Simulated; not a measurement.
# Lu2I2O2, a composed functional: a self-consistent calculation at fixed positions

Program: an electronic-structure code (development build), plane waves with its own PAW datasets. The cell matches entry 2216822 of the Crystallography Open Database, at 1.016 times its volume per atom.

## Input

Lengths are in Å, energies in eV and positions fractional. Keys for the starting density, mixing and convergence are left out.

```yaml
crystal:
  lattice:
    - [3.878648, 0.0, 0.0]
    - [0.0, 3.878648, 0.0]
    - [0.0, 0.0, 9.236981]
  atoms:
    - { symbol: Lu, position: [0.75, 0.75, 0.38386] }
    - { symbol: Lu, position: [0.25, 0.25, 0.61614] }
    - { symbol: I, position: [0.25, 0.25, 0.17918] }
    - { symbol: I, position: [0.75, 0.75, 0.82082] }
    - { symbol: O, position: [0.75, 0.25, 0.5] }
    - { symbol: O, position: [0.25, 0.75, 0.5] }
kpoints:
  mp_grid: { grid: [5, 5, 2], shift: [0.5, 0.5, 0.0] }
magnetization:
  spin_polarized: false
scf:
  occupations: { method: gaussian, width: 0.1399 }
  lower_state_search: "off"
hamiltonian:
  pseudopotentials: { kind: paw }
  xc:
    exchange: { pbe: { weight: 1.0, kappa: 1.026, mu: 0.1229 } }
    correlation: pbe
basis:
  ecutwfc: 420
```

## Result

- Free energy: -45173.0877 eV per cell, -7528.8479 eV per atom (its zero depends on the PAW datasets)
- Energy extrapolated to zero smearing: -45173.0877 eV per cell
- Valence electrons: 96
- k-points at the start of the run: 12
- Spin: not polarised

Electrons near each atom are the smooth valence density's integral over a sphere (radii in Å: Lu 1.40, I 1.40, O 0.95). The spheres may overlap, only waves up to 11 Å⁻¹ are summed, and the values aren't ionic charges.

| Atom | Electrons |
|---|---|
| Lu 1 | 23.00 |
| Lu 2 | 23.00 |
| I 3 | 15.11 |
| I 4 | 15.11 |
| O 5 | 5.74 |
| O 6 | 5.74 |

Long-wave Fourier components of the smooth valence density, as its integral over the cell times exp(-iG·r), in electrons:

| h k l | d, Å | Re | Im |
|---|---|---|---|
| 0 0 1 | 9.237 | -33.3 | 0.00 |
| 0 0 2 | 4.619 | -1.33 | 0.00 |
| 0 1 1 | 3.576 | 4.01 | 0.00 |
| 0 1 -1 | 3.576 | -4.01 | 0.00 |
| 1 0 1 | 3.576 | 4.01 | 0.00 |
| 1 0 -1 | 3.576 | -4.01 | 0.00 |
| 0 0 3 | 3.079 | -9.02 | 0.00 |
| 0 1 2 | 2.970 | -49.5 | 0.00 |
| 0 1 -2 | 2.970 | 49.5 | 0.00 |
| 1 0 2 | 2.970 | -49.5 | 0.00 |
| 1 0 -2 | 2.970 | 49.5 | 0.00 |
| 1 1 0 | 2.743 | -42.5 | 0.00 |
| 1 -1 0 | 2.743 | 42.5 | 0.00 |
| 1 1 1 | 2.629 | 7.68 | 0.00 |

This state isn't known to be the ground state.
